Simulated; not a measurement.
# S16Zn4In8, r2SCAN: a self-consistent calculation at fixed positions

Program: an electronic-structure code (development build), plane waves with its own PAW datasets. The cell is a slab in vacuum. It was generated, and needn't be a real material.

## Input

Lengths are in Å, energies in eV and positions fractional. Keys for the starting density, mixing and convergence are left out.

```yaml
crystal:
  lattice:
    - [12.047001, 0.0, 0.0]
    - [0.999772, -6.669656, 0.0]
    - [0.0, 0.0, 22.97247723]
  atoms:
    - { symbol: S, position: [0.374261, 0.298038, 0.3750485] }
    - { symbol: S, position: [0.368683, 0.818112, 0.45617085] }
    - { symbol: S, position: [0.365863, 0.307998, 0.54185362] }
    - { symbol: S, position: [0.35986, 0.820495, 0.62529852] }
    - { symbol: S, position: [0.875179, 0.45712, 0.37093791] }
    - { symbol: S, position: [0.870239, 0.970188, 0.45911789] }
    - { symbol: S, position: [0.870805, 0.476962, 0.54478479] }
    - { symbol: S, position: [0.866111, 0.983112, 0.62572568] }
    - { symbol: S, position: [0.609957, 0.894107, 0.37324384] }
    - { symbol: S, position: [0.611229, 0.389162, 0.45838151] }
    - { symbol: S, position: [0.607367, 0.894051, 0.54376036] }
    - { symbol: S, position: [0.607563, 0.410629, 0.62271437] }
    - { symbol: S, position: [0.119622, 0.70156, 0.37084341] }
    - { symbol: S, position: [0.114979, 0.218588, 0.45589036] }
    - { symbol: S, position: [0.112325, 0.726056, 0.54095771] }
    - { symbol: S, position: [0.107531, 0.239462, 0.62615133] }
    - { symbol: Zn, position: [0.189265, 0.358837, 0.37000799] }
    - { symbol: Zn, position: [0.182194, 0.864819, 0.45751357] }
    - { symbol: Zn, position: [0.172924, 0.362831, 0.54034683] }
    - { symbol: Zn, position: [0.16512, 0.878061, 0.62477761] }
    - { symbol: In, position: [0.497224, 0.582569, 0.37285674] }
    - { symbol: In, position: [0.492416, 0.100867, 0.45777743] }
    - { symbol: In, position: [0.484344, 0.616195, 0.54158069] }
    - { symbol: In, position: [0.479833, 0.113501, 0.62999202] }
    - { symbol: In, position: [0.808776, 0.814042, 0.37321738] }
    - { symbol: In, position: [0.804972, 0.32135, 0.46090139] }
    - { symbol: In, position: [0.794291, 0.838025, 0.54312982] }
    - { symbol: In, position: [0.795525, 0.335698, 0.62319522] }
kpoints:
  mp_grid: { grid: [2, 3, 1], shift: [0.5, 0.5, 0.0] }
magnetization:
  spin_polarized: false
scf:
  occupations: { method: fermi_dirac }
  lower_state_search: "off"
hamiltonian:
  pseudopotentials: { kind: paw }
  xc: r2scan
efield:
  axis: 3
  dipole_correction: true
basis:
  ecutwfc: 500
```

## Result

- Free energy: -72700.3930 eV per cell, -2596.4426 eV per atom (its zero depends on the PAW datasets)
- Energy extrapolated to zero smearing: -72700.2530 eV per cell
- Valence electrons: 248
- k-points at the start of the run: 3
- Spin: not polarised

Electrons near each atom are the smooth valence density's integral over a sphere (radii in Å: S 1.32, Zn 1.40, In 1.40). The spheres may overlap, only waves up to 11 Å⁻¹ are summed, and the values aren't ionic charges.

| Atom | Electrons |
|---|---|
| S 1 | 5.32 |
| S 2 | 5.37 |
| S 3 | 5.33 |
| S 4 | 5.25 |
| S 5 | 5.28 |
| S 6 | 5.50 |
| S 7 | 5.51 |
| S 8 | 5.35 |
| S 9 | 5.31 |
| S 10 | 5.48 |
| S 11 | 5.53 |
| S 12 | 5.40 |
| S 13 | 5.18 |
| S 14 | 5.31 |
| S 15 | 5.32 |
| S 16 | 5.19 |
| Zn 17 | 11.24 |
| Zn 18 | 11.39 |
| Zn 19 | 11.40 |
| Zn 20 | 11.15 |
| In 21 | 11.25 |
| In 22 | 11.35 |
| In 23 | 11.31 |
| In 24 | 11.24 |
| In 25 | 11.48 |
| In 26 | 11.70 |
| In 27 | 11.80 |
| In 28 | 11.68 |

Long-wave Fourier components of the smooth valence density, as its integral over the cell times exp(-iG·r), in electrons:

| h k l | d, Å | Re | Im |
|---|---|---|---|
| 0 0 1 | 22.973 | -204 | -0.43 |
| 1 0 0 | 11.914 | -13.1 | 0.53 |
| 0 0 2 | 11.486 | 99.6 | -0.27 |
| 1 0 1 | 10.576 | 10.2 | -0.19 |
| 1 0 -1 | 10.576 | 11.2 | -1.10 |
| 1 0 2 | 8.269 | -4.14 | -0.31 |
| 1 0 -2 | 8.269 | -6.11 | 2.03 |
| 0 0 3 | 7.657 | 2.90 | 1.92 |
| 0 1 0 | 6.670 | 0.10 | -2.65 |
| 1 0 3 | 6.442 | -1.46 | 1.01 |
| 1 0 -3 | 6.442 | 1.10 | -2.72 |
| 0 1 1 | 6.405 | 8.63 | 16.2 |
| 0 1 -1 | 6.405 | -9.90 | -12.5 |
| 1 1 0 | 6.226 | -0.97 | -0.67 |

This state isn't known to be the ground state.
